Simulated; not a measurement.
# FeBe2, r2SCAN: a self-consistent calculation at fixed positions

Program: an electronic-structure code (development build), plane waves with its own PAW datasets. The cell is a known structure type with other elements put in, at an estimated volume. It was generated, and needn't be a real material.

## Input

Lengths are in Å, energies in eV and positions fractional. Keys for the starting density, mixing and convergence are left out.

```yaml
crystal:
  lattice:
    - [1.314792, 2.277285, 0.0]
    - [-1.314792, 2.277285, 0.0]
    - [0.0, 0.0, 4.393488]
  atoms:
    - { symbol: Fe, position: [0.0, 0.0, 0.0] }
    - { symbol: Be, position: [0.33333, 0.33334, 0.25] }
    - { symbol: Be, position: [0.66667, 0.66666, 0.75] }
kpoints:
  mp_grid: { grid: [8, 8, 4], shift: [0.0, 0.0, 0.0] }
magnetization:
  spin_polarized: false
scf:
  occupations: { method: gaussian, width: 0.0115 }
  lower_state_search: "off"
hamiltonian:
  pseudopotentials: { kind: paw }
  xc: r2scan
basis:
  ecutwfc: 500
```

## Result

- Free energy: -4668.3733 eV per cell, -1556.1244 eV per atom (its zero depends on the PAW datasets)
- Energy extrapolated to zero smearing: -4668.3733 eV per cell
- Valence electrons: 20
- k-points at the start of the run: 35
- Spin: not polarised

Electrons near each atom are the smooth valence density's integral over a sphere (radii in Å: Fe 1.40, Be 1.31). The spheres may overlap, only waves up to 11 Å⁻¹ are summed, and the values aren't ionic charges.

| Atom | Electrons |
|---|---|
| Fe 1 | 17.19 |
| Be 2 | 3.38 |
| Be 3 | 3.38 |

Long-wave Fourier components of the smooth valence density, as its integral over the cell times exp(-iG·r), in electrons:

| h k l | d, Å | Re | Im |
|---|---|---|---|
| 0 0 1 | 4.394 | 13.7 | 0.00 |
| 1 1 0 | 2.277 | 9.36 | 0.00 |
| 0 1 0 | 2.277 | 9.36 | 0.00 |
| 1 0 0 | 2.277 | 9.36 | 0.00 |
| 0 0 2 | 2.197 | 8.73 | 0.00 |
| 0 1 1 | 2.022 | 8.32 | 0.00 |
| 0 1 -1 | 2.022 | 8.49 | 0.00 |
| 1 0 1 | 2.022 | 8.32 | 0.00 |
| 1 0 -1 | 2.022 | 8.49 | 0.00 |
| 1 1 1 | 2.022 | 8.49 | 0.00 |
| 1 1 -1 | 2.022 | 8.32 | 0.00 |
| 1 1 2 | 1.581 | 6.44 | 0.00 |
| 1 1 -2 | 1.581 | 6.20 | 0.00 |
| 0 1 2 | 1.581 | 6.20 | 0.00 |

This state isn't known to be the ground state.
